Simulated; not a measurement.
# Ni3Si, PBE: a self-consistent calculation at fixed positions

Program: an electronic-structure code (development build), plane waves with its own PAW datasets. The cell is a known structure type with other elements put in, then strained and with its atoms displaced. It was generated, and needn't be a real material.

## Input

Lengths are in Å, energies in eV and positions fractional. Keys for the starting density, mixing and convergence are left out.

```yaml
crystal:
  lattice:
    - [0.030487, 3.599045, 0.005949]
    - [3.662088, 0.030487, 0.007877]
    - [1.83835, 1.808771, -3.724701]
  atoms:
    - { symbol: Ni, position: [0.50842, 0.507075, 0.997967] }
    - { symbol: Ni, position: [0.736238, 0.265762, 0.489075] }
    - { symbol: Ni, position: [0.25195, 0.775242, 0.532106] }
    - { symbol: Si, position: [0.998637, 0.987517, 0.01424] }
kpoints:
  mp_grid: { grid: [6, 6, 5], shift: [0.0, 0.0, 0.5] }
magnetization:
  spin_polarized: false
scf:
  occupations: { method: fermi_dirac }
  lower_state_search: "off"
hamiltonian:
  pseudopotentials: { kind: paw }
  xc: pbe
basis:
  ecutwfc: 420
```

## Result

- Free energy: -18156.0654 eV per cell, -4539.0163 eV per atom (its zero depends on the PAW datasets)
- Energy extrapolated to zero smearing: -18155.9961 eV per cell
- Valence electrons: 58
- k-points at the start of the run: 92
- Spin: not polarised

Electrons near each atom are the smooth valence density's integral over a sphere (radii in Å: Ni 1.38, Si 1.40). The spheres may overlap, only waves up to 11 Å⁻¹ are summed, and the values aren't ionic charges.

| Atom | Electrons |
|---|---|
| Ni 1 | 17.76 |
| Ni 2 | 17.74 |
| Ni 3 | 17.75 |
| Si 4 | 3.46 |

Long-wave Fourier components of the smooth valence density, as its integral over the cell times exp(-iG·r), in electrons:

| h k l | d, Å | Re | Im |
|---|---|---|---|
| 0 0 1 | 3.732 | -12.9 | 2.00 |
| 0 1 0 | 3.293 | -12.0 | 0.64 |
| 0 1 1 | 3.282 | -17.5 | 1.36 |
| 1 0 0 | 3.246 | -14.2 | 0.71 |
| 1 0 1 | 3.237 | -7.64 | 0.31 |
| 1 1 1 | 2.588 | -11.1 | 2.82 |
| 1 -1 0 | 2.545 | -11.5 | -4.27 |
| 1 1 0 | 2.132 | 32.9 | -3.07 |
| 1 1 2 | 2.122 | 31.1 | -5.38 |
| 1 -1 1 | 2.103 | 32.4 | 2.17 |
| 1 -1 -1 | 2.102 | 32.0 | 4.74 |
| 0 1 -1 | 2.062 | -8.41 | 0.49 |
| 0 1 2 | 2.054 | -4.55 | -1.44 |
| 1 0 -1 | 2.049 | -12.5 | 0.52 |

This state isn't known to be the ground state.
